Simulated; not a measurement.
# Sm2Pd2K2O6, r2SCAN: a self-consistent calculation at fixed positions

Program: an electronic-structure code (development build), plane waves with its own PAW datasets. The cell is strained, with displaced atoms. It was generated, and needn't be a real material.

## Input

Lengths are in Å, energies in eV and positions fractional. Keys for the starting density, mixing and convergence are left out.

```yaml
crystal:
  lattice:
    - [0.082361, 3.825898, -0.061588]
    - [6.40683, -1.775599, 0.047642]
    - [1.813158, 0.150335, -7.165663]
  atoms:
    - { symbol: Sm, position: [0.585042, 0.295546, 0.930632], spin: 5.0 }
    - { symbol: Sm, position: [0.37916, 0.709291, 0.071808], spin: 5.0 }
    - { symbol: Pd, position: [0.985438, 0.00935, 0.219966], spin: 1.0 }
    - { symbol: Pd, position: [0.963794, 0.957455, 0.7717], spin: 1.0 }
    - { symbol: K, position: [0.336045, 0.690875, 0.554321] }
    - { symbol: K, position: [0.683166, 0.289801, 0.430989] }
    - { symbol: O, position: [0.863255, 0.688562, 0.856132] }
    - { symbol: O, position: [0.193333, 0.381013, 0.139352] }
    - { symbol: O, position: [0.520269, 0.007252, 0.760195] }
    - { symbol: O, position: [0.552991, 0.00456, 0.190092] }
    - { symbol: O, position: [0.138554, 0.300137, 0.712531] }
    - { symbol: O, position: [0.860938, 0.737552, 0.25336] }
kpoints:
  mp_grid: { grid: [5, 3, 3], shift: [0.5, 0.0, 0.5] }
magnetization:
  spin_polarized: true
scf:
  occupations: { method: fermi_dirac, width: 0.0389 }
hamiltonian:
  pseudopotentials: { kind: paw }
  xc: r2scan
basis:
  ecutwfc: 500
```

## Result

- Free energy: -36988.4969 eV per cell, -3082.3747 eV per atom (its zero depends on the PAW datasets)
- Energy extrapolated to zero smearing: -36988.4941 eV per cell
- Valence electrons: 122
- k-points at the start of the run: 23
- Spin: collinear
- Total spin moment of the cell: about 10.0 μB

Electrons near each atom are the smooth valence density's integral over a sphere (radii in Å: Sm 1.40, Pd 1.40, K 1.40, O 0.95). The spheres may overlap, only waves up to 11 Å⁻¹ are summed, and the values aren't ionic charges. The spin moments are the program's own, from other spheres that don't overlap.

| Atom | Electrons | Spin moment, μB |
|---|---|---|
| Sm 1 | 13.67 | 5.05 |
| Sm 2 | 13.96 | 4.83 |
| Pd 3 | 18.76 | -0.01 |
| Pd 4 | 18.53 | -0.06 |
| K 5 | 7.91 | 0.00 |
| K 6 | 7.90 | 0.00 |
| O 7 | 5.90 | -0.08 |
| O 8 | 5.73 | -0.06 |
| O 9 | 5.80 | -0.04 |
| O 10 | 5.99 | -0.03 |
| O 11 | 5.64 | -0.07 |
| O 12 | 5.89 | -0.04 |

Long-wave Fourier components of the smooth valence density, as its integral over the cell times exp(-iG·r), in electrons:

| h k l | d, Å | Re | Im |
|---|---|---|---|
| 0 0 1 | 7.168 | 24.2 | -0.30 |
| 0 1 0 | 6.253 | 22.5 | 4.28 |
| 0 1 1 | 5.403 | 6.02 | 2.31 |
| 0 1 -1 | 4.232 | -2.26 | 2.12 |
| 1 0 0 | 3.690 | 6.16 | 3.93 |
| 1 -1 0 | 3.621 | 11.2 | 4.40 |
| 0 0 2 | 3.584 | -23.5 | -5.69 |
| 0 1 2 | 3.495 | -24.1 | -4.54 |
| 1 0 1 | 3.426 | -5.94 | -0.33 |
| 1 -1 -1 | 3.285 | -2.50 | -2.41 |
| 1 -1 1 | 3.181 | 11.6 | -0.91 |
| 0 2 1 | 3.159 | -7.71 | 0.00 |
| 1 0 -1 | 3.152 | -3.47 | -0.28 |
| 0 2 0 | 3.126 | -3.93 | 6.88 |

This state isn't known to be the ground state. An open f shell has many self-consistent states, and a run often ends in a higher one.
